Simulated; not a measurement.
# FeF6Rb2Na, PBEsol: a self-consistent calculation at fixed positions

Program: an electronic-structure code (development build), plane waves with its own PAW datasets. The cell matches entry 1518172 of the Crystallography Open Database, at 1.000 times its volume per atom.

## Input

Lengths are in Å, energies in eV and positions fractional. Keys for the starting density, mixing and convergence are left out.

```yaml
crystal:
  lattice:
    - [0.0, 4.23119, 4.23119]
    - [4.23119, 0.0, 4.23119]
    - [4.23119, 4.23119, 0.0]
  atoms:
    - { symbol: Fe, position: [0.0, 0.0, 0.0] }
    - { symbol: F, position: [0.7716, 0.2284, 0.2284] }
    - { symbol: F, position: [0.2284, 0.7716, 0.2284] }
    - { symbol: F, position: [0.2284, 0.7716, 0.7716] }
    - { symbol: F, position: [0.7716, 0.2284, 0.7716] }
    - { symbol: F, position: [0.2284, 0.2284, 0.7716] }
    - { symbol: F, position: [0.7716, 0.7716, 0.2284] }
    - { symbol: Rb, position: [0.25, 0.25, 0.25] }
    - { symbol: Rb, position: [0.75, 0.75, 0.75] }
    - { symbol: Na, position: [0.5, 0.5, 0.5] }
kpoints:
  mp_grid: { grid: [4, 4, 4], shift: [0.0, 0.0, 0.0] }
magnetization:
  spin_polarized: false
scf:
  occupations: { method: fermi_dirac }
  lower_state_search: "off"
hamiltonian:
  pseudopotentials: { kind: paw }
  xc: pbesol
total_charge: 1
basis:
  ecutwfc: 420
```

## Result

- Free energy: -17173.5928 eV per cell, -1717.3593 eV per atom (its zero depends on the PAW datasets)
- Energy extrapolated to zero smearing: -17173.4063 eV per cell
- Valence electrons: 84
- k-points at the start of the run: 8
- Spin: not polarised

Electrons near each atom are the smooth valence density's integral over a sphere (radii in Å: Fe 1.40, F 0.96, Rb 1.40, Na 1.40). The spheres may overlap, only waves up to 11 Å⁻¹ are summed, and the values aren't ionic charges.

| Atom | Electrons |
|---|---|
| Fe 1 | 16.18 |
| F 2 | 6.62 |
| F 3 | 6.62 |
| F 4 | 6.62 |
| F 5 | 6.62 |
| F 6 | 6.62 |
| F 7 | 6.62 |
| Rb 8 | 7.44 |
| Rb 9 | 7.44 |
| Na 10 | 8.34 |

Long-wave Fourier components of the smooth valence density, as its integral over the cell times exp(-iG·r), in electrons:

| h k l | d, Å | Re | Im |
|---|---|---|---|
| 0 0 1 | 4.886 | 11.0 | 0.00 |
| 0 1 0 | 4.886 | 11.0 | 0.00 |
| 1 0 0 | 4.886 | 11.0 | 0.00 |
| 1 1 1 | 4.886 | 11.0 | 0.00 |
| 0 1 1 | 4.231 | 21.5 | 0.00 |
| 1 0 1 | 4.231 | 21.5 | 0.00 |
| 1 1 0 | 4.231 | 21.5 | 0.00 |
| 0 1 -1 | 2.992 | 16.0 | 0.00 |
| 1 0 -1 | 2.992 | 16.0 | 0.00 |
| 1 1 2 | 2.992 | 16.0 | 0.00 |
| 1 2 1 | 2.992 | 16.0 | 0.00 |
| 1 -1 0 | 2.992 | 16.0 | 0.00 |
| 2 1 1 | 2.992 | 16.0 | 0.00 |
| 0 1 2 | 2.551 | 2.63 | 0.00 |

This state isn't known to be the ground state.
